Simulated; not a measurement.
# Ti2S6Ba2, PBE: a self-consistent calculation at fixed positions

Program: an electronic-structure code (development build), plane waves with its own PAW datasets. The cell is strained, with displaced atoms. It was generated, and needn't be a real material.

## Input

Lengths are in Å, energies in eV and positions fractional. Keys for the starting density, mixing and convergence are left out.

```yaml
crystal:
  lattice:
    - [6.466924, -0.091019, 0.047055]
    - [-3.312287, 5.920821, 0.029699]
    - [0.040382, 0.052746, 5.820707]
  atoms:
    - { symbol: Ti, position: [0.001407, 0.987955, 0.995083] }
    - { symbol: Ti, position: [0.992058, 0.000206, 0.509751] }
    - { symbol: S, position: [0.172365, 0.338953, 0.247406] }
    - { symbol: S, position: [0.829223, 0.16306, 0.739914] }
    - { symbol: S, position: [0.668427, 0.826352, 0.241169] }
    - { symbol: S, position: [0.867165, 0.699263, 0.75168] }
    - { symbol: S, position: [0.162795, 0.830025, 0.271344] }
    - { symbol: S, position: [0.330669, 0.160336, 0.75329] }
    - { symbol: Ba, position: [0.329187, 0.674113, 0.749785] }
    - { symbol: Ba, position: [0.665472, 0.343333, 0.258609] }
kpoints:
  mp_grid: { grid: [3, 3, 3], shift: [0.0, 0.0, 0.0] }
magnetization:
  spin_polarized: false
scf:
  occupations: { method: fermi_dirac }
  lower_state_search: "off"
hamiltonian:
  pseudopotentials: { kind: paw }
  xc: pbe
basis:
  ecutwfc: 420
```

## Result

- Free energy: -22326.8109 eV per cell, -2232.6811 eV per atom (its zero depends on the PAW datasets)
- Energy extrapolated to zero smearing: -22326.7629 eV per cell
- Valence electrons: 80
- k-points at the start of the run: 14
- Spin: not polarised

Electrons near each atom are the smooth valence density's integral over a sphere (radii in Å: Ti 1.40, S 1.32, Ba 1.40). The spheres may overlap, only waves up to 11 Å⁻¹ are summed, and the values aren't ionic charges.

| Atom | Electrons |
|---|---|
| Ti 1 | 11.35 |
| Ti 2 | 11.38 |
| S 3 | 5.35 |
| S 4 | 5.42 |
| S 5 | 5.42 |
| S 6 | 5.57 |
| S 7 | 5.40 |
| S 8 | 5.45 |
| Ba 9 | 7.33 |
| Ba 10 | 7.33 |

Long-wave Fourier components of the smooth valence density, as the integral over the cell of the density times exp(-iG·r), in electrons:

| h k l | d, Å | Re | Im |
|---|---|---|---|
| 0 1 0 | 5.873 | 18.9 | 1.94 |
| 0 0 1 | 5.819 | -0.85 | 0.93 |
| 1 -1 0 | 5.731 | 18.2 | -1.04 |
| 1 0 0 | 5.598 | 18.9 | -0.34 |
| 0 1 1 | 4.172 | -2.86 | 3.51 |
| 0 1 -1 | 4.096 | 2.50 | -1.88 |
| 1 -1 1 | 4.091 | -1.62 | -0.75 |
| 1 0 1 | 4.078 | 2.55 | 1.18 |
| 1 -1 -1 | 4.075 | 3.08 | -0.41 |
| 1 0 -1 | 3.992 | -3.09 | -2.02 |
| 1 -2 0 | 3.391 | 17.5 | -0.96 |
| 1 1 0 | 3.309 | 17.5 | 2.13 |
| 2 -1 0 | 3.232 | 16.8 | 0.03 |
| 1 -2 -1 | 2.940 | 0.01 | -2.32 |

This state isn't known to be the ground state.
